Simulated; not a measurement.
# Br2Ag2, PBE: a self-consistent calculation at fixed positions

Program: an electronic-structure code (development build), plane waves with its own PAW datasets. The cell is strained, with displaced atoms. It was generated, and needn't be a real material.

## Input

Lengths are in Å, energies in eV and positions fractional. Keys for the starting density, mixing and convergence are left out.

```yaml
crystal:
  lattice:
    - [-3.016874, -0.009143, 2.842959]
    - [2.872152, -0.084874, 2.698237]
    - [-0.075731, 5.790013, -0.094016]
  atoms:
    - { symbol: Br, position: [0.028699, 0.006121, 0.525028] }
    - { symbol: Br, position: [0.616112, 0.475075, 0.035093] }
    - { symbol: Ag, position: [0.99371, 0.956215, 0.022649] }
    - { symbol: Ag, position: [0.457806, 0.522506, 0.504268] }
kpoints:
  mp_grid: { grid: [4, 5, 3], shift: [0.0, 0.5, 0.0] }
magnetization:
  spin_polarized: false
scf:
  occupations: { method: fermi_dirac }
  lower_state_search: "off"
hamiltonian:
  pseudopotentials: { kind: paw }
  xc: pbe
basis:
  ecutwfc: 420
```

## Result

- Free energy: -20748.2312 eV per cell, -5187.0578 eV per atom (its zero depends on the PAW datasets)
- Energy extrapolated to zero smearing: -20748.2310 eV per cell
- Valence electrons: 52
- k-points at the start of the run: 31
- Spin: not polarised

Electrons near each atom are the smooth valence density's integral over a sphere (radii in Å: Br 1.40, Ag 1.40). The spheres may overlap, only waves up to 11 Å⁻¹ are summed, and the values aren't ionic charges.

| Atom | Electrons |
|---|---|
| Br 1 | 6.12 |
| Br 2 | 6.20 |
| Ag 3 | 18.03 |
| Ag 4 | 17.92 |

Long-wave Fourier components of the smooth valence density, as its integral over the cell times exp(-iG·r), in electrons:

| h k l | d, Å | Re | Im |
|---|---|---|---|
| 0 0 1 | 5.786 | -0.23 | -2.28 |
| 1 0 0 | 4.138 | 1.57 | -1.21 |
| 0 1 0 | 3.931 | -0.37 | 5.29 |
| 1 0 -1 | 3.376 | 20.0 | 8.21 |
| 1 0 1 | 3.356 | 21.5 | 5.79 |
| 0 1 -1 | 3.318 | 19.3 | 2.30 |
| 0 1 1 | 3.189 | 19.8 | 0.38 |
| 1 -1 0 | 2.941 | 28.0 | -0.45 |
| 0 0 2 | 2.893 | 29.0 | -6.05 |
| 1 1 0 | 2.767 | 27.5 | 3.39 |
| 1 -1 1 | 2.651 | -1.10 | -9.80 |
| 1 -1 -1 | 2.593 | 0.56 | -7.07 |
| 1 1 -1 | 2.530 | -1.12 | 2.70 |
| 1 1 1 | 2.463 | -0.52 | 0.20 |

This state isn't known to be the ground state.
